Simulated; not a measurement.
# P2Sc2O6, r2SCAN: a self-consistent calculation at fixed positions

Program: an electronic-structure code (development build), plane waves with its own PAW datasets. The cell is a known structure type with other elements put in, at an estimated volume. It was generated, and needn't be a real material.

## Input

Lengths are in Å, energies in eV and positions fractional. Keys for the starting density, mixing and convergence are left out.

```yaml
crystal:
  lattice:
    - [2.470246, 4.278592, 0.0]
    - [-2.470246, 4.278592, 0.0]
    - [0.0, -2.852395, 4.867197]
  atoms:
    - { symbol: P, position: [0.3386, 0.3386, 0.0158] }
    - { symbol: P, position: [0.6614, 0.6614, 0.9842] }
    - { symbol: Sc, position: [0.139, 0.139, 0.417] }
    - { symbol: Sc, position: [0.861, 0.861, 0.583] }
    - { symbol: O, position: [0.2987, 0.5477, 0.7821] }
    - { symbol: O, position: [0.9357, 0.2987, 0.7821] }
    - { symbol: O, position: [0.5477, 0.9357, 0.7821] }
    - { symbol: O, position: [0.7013, 0.4523, 0.2179] }
    - { symbol: O, position: [0.0643, 0.7013, 0.2179] }
    - { symbol: O, position: [0.4523, 0.0643, 0.2179] }
kpoints:
  mp_grid: { grid: [5, 5, 4], shift: [0.0, 0.0, 0.5] }
magnetization:
  spin_polarized: false
scf:
  occupations: { method: fermi_dirac }
  lower_state_search: "off"
hamiltonian:
  pseudopotentials: { kind: paw }
  xc: r2scan
basis:
  ecutwfc: 500
```

## Result

- Free energy: -9213.5623 eV per cell, -921.3562 eV per atom (its zero depends on the PAW datasets)
- Energy extrapolated to zero smearing: -9213.5195 eV per cell
- Valence electrons: 68
- k-points at the start of the run: 50
- Spin: not polarised

Electrons near each atom are the smooth valence density's integral over a sphere (radii in Å: P 1.39, Sc 1.40, O 0.95). The spheres may overlap, only waves up to 11 Å⁻¹ are summed, and the values aren't ionic charges.

| Atom | Electrons |
|---|---|
| P 1 | 6.06 |
| P 2 | 6.06 |
| Sc 3 | 9.95 |
| Sc 4 | 9.95 |
| O 5 | 5.82 |
| O 6 | 5.82 |
| O 7 | 5.82 |
| O 8 | 5.82 |
| O 9 | 5.82 |
| O 10 | 5.82 |

Long-wave Fourier components of the smooth valence density, as its integral over the cell times exp(-iG·r), in electrons:

| h k l | d, Å | Re | Im |
|---|---|---|---|
| 0 0 1 | 4.867 | -2.09 | 0.00 |
| 1 0 0 | 4.106 | 3.79 | 0.00 |
| 0 1 0 | 4.106 | 3.79 | 0.00 |
| 1 1 -1 | 4.106 | 3.79 | 0.00 |
| 1 0 -1 | 3.691 | -7.84 | 0.00 |
| 0 1 -1 | 3.691 | -7.84 | 0.00 |
| 1 1 0 | 3.691 | -7.84 | 0.00 |
| 1 0 1 | 2.777 | -11.1 | 0.00 |
| 1 1 -2 | 2.777 | -11.1 | 0.00 |
| 0 1 1 | 2.777 | -11.1 | 0.00 |
| 2 1 -1 | 2.470 | 1.56 | 0.00 |
| 1 2 -1 | 2.470 | 1.56 | 0.00 |
| 1 -1 0 | 2.470 | 1.56 | 0.00 |
| 0 0 2 | 2.434 | -14.1 | 0.00 |

This state isn't known to be the ground state.
